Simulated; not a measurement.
# K4HgP2, BLYP: a self-consistent calculation at fixed positions

Program: an electronic-structure code (development build), plane waves with its own PAW datasets. The cell is strained, with displaced atoms. It was generated, and needn't be a real material.

## Input

Lengths are in Å, energies in eV and positions fractional. Keys for the starting density, mixing and convergence are left out.

```yaml
crystal:
  lattice:
    - [2.752973, 4.772441, 0.001041]
    - [-2.757276, 4.774925, -0.000356]
    - [0.00365, -3.181825, 8.737194]
  atoms:
    - { symbol: K, position: [0.391173, 0.383926, 0.16362] }
    - { symbol: K, position: [0.607739, 0.620517, 0.835759] }
    - { symbol: Hg, position: [0.018207, 0.999906, 0.002881] }
    - { symbol: P, position: [0.089907, 0.0856, 0.252499] }
    - { symbol: P, position: [0.914674, 0.907374, 0.742408] }
    - { symbol: K, position: [0.213792, 0.205095, 0.626408] }
    - { symbol: K, position: [0.775431, 0.805323, 0.371334] }
kpoints:
  mp_grid: { grid: [4, 4, 2], shift: [0.5, 0.5, 0.5] }
magnetization:
  spin_polarized: false
scf:
  occupations: { method: fermi_dirac, width: 0.0657 }
  lower_state_search: "off"
hamiltonian:
  pseudopotentials: { kind: paw }
  xc: blyp
basis:
  ecutwfc: 420
```

## Result

- Free energy: -21536.8902 eV per cell, -3076.6986 eV per atom (its zero depends on the PAW datasets)
- Energy extrapolated to zero smearing: -21536.8902 eV per cell
- Valence electrons: 66
- k-points at the start of the run: 16
- Spin: not polarised

Electrons near each atom are the smooth valence density's integral over a sphere (radii in Å: K 1.40, Hg 1.40, P 1.39). The spheres may overlap, only waves up to 11 Å⁻¹ are summed, and the values aren't ionic charges.

| Atom | Electrons |
|---|---|
| K 1 | 7.87 |
| K 2 | 7.86 |
| Hg 3 | 19.00 |
| P 4 | 4.74 |
| P 5 | 4.59 |
| K 6 | 7.86 |
| K 7 | 7.86 |

Long-wave Fourier components of the smooth valence density, as its integral over the cell times exp(-iG·r), in electrons:

| h k l | d, Å | Re | Im |
|---|---|---|---|
| 0 0 1 | 8.737 | 15.5 | -0.39 |
| 0 1 0 | 4.697 | 16.6 | 0.15 |
| 1 1 -1 | 4.696 | 15.6 | -1.51 |
| 1 0 0 | 4.694 | 14.4 | -1.90 |
| 0 1 -1 | 4.487 | 10.1 | 0.75 |
| 1 1 0 | 4.486 | 9.24 | -1.82 |
| 1 0 -1 | 4.482 | 9.97 | -1.92 |
| 0 0 2 | 4.369 | 2.20 | -0.82 |
| 1 1 -2 | 3.858 | 6.58 | -0.98 |
| 0 1 1 | 3.858 | 5.50 | -0.39 |
| 1 0 1 | 3.858 | 6.90 | -1.73 |
| 0 1 -2 | 3.530 | 31.3 | -0.14 |
| 1 1 1 | 3.530 | 31.0 | -1.97 |
| 1 0 -2 | 3.527 | 31.4 | -0.69 |

This state isn't known to be the ground state.
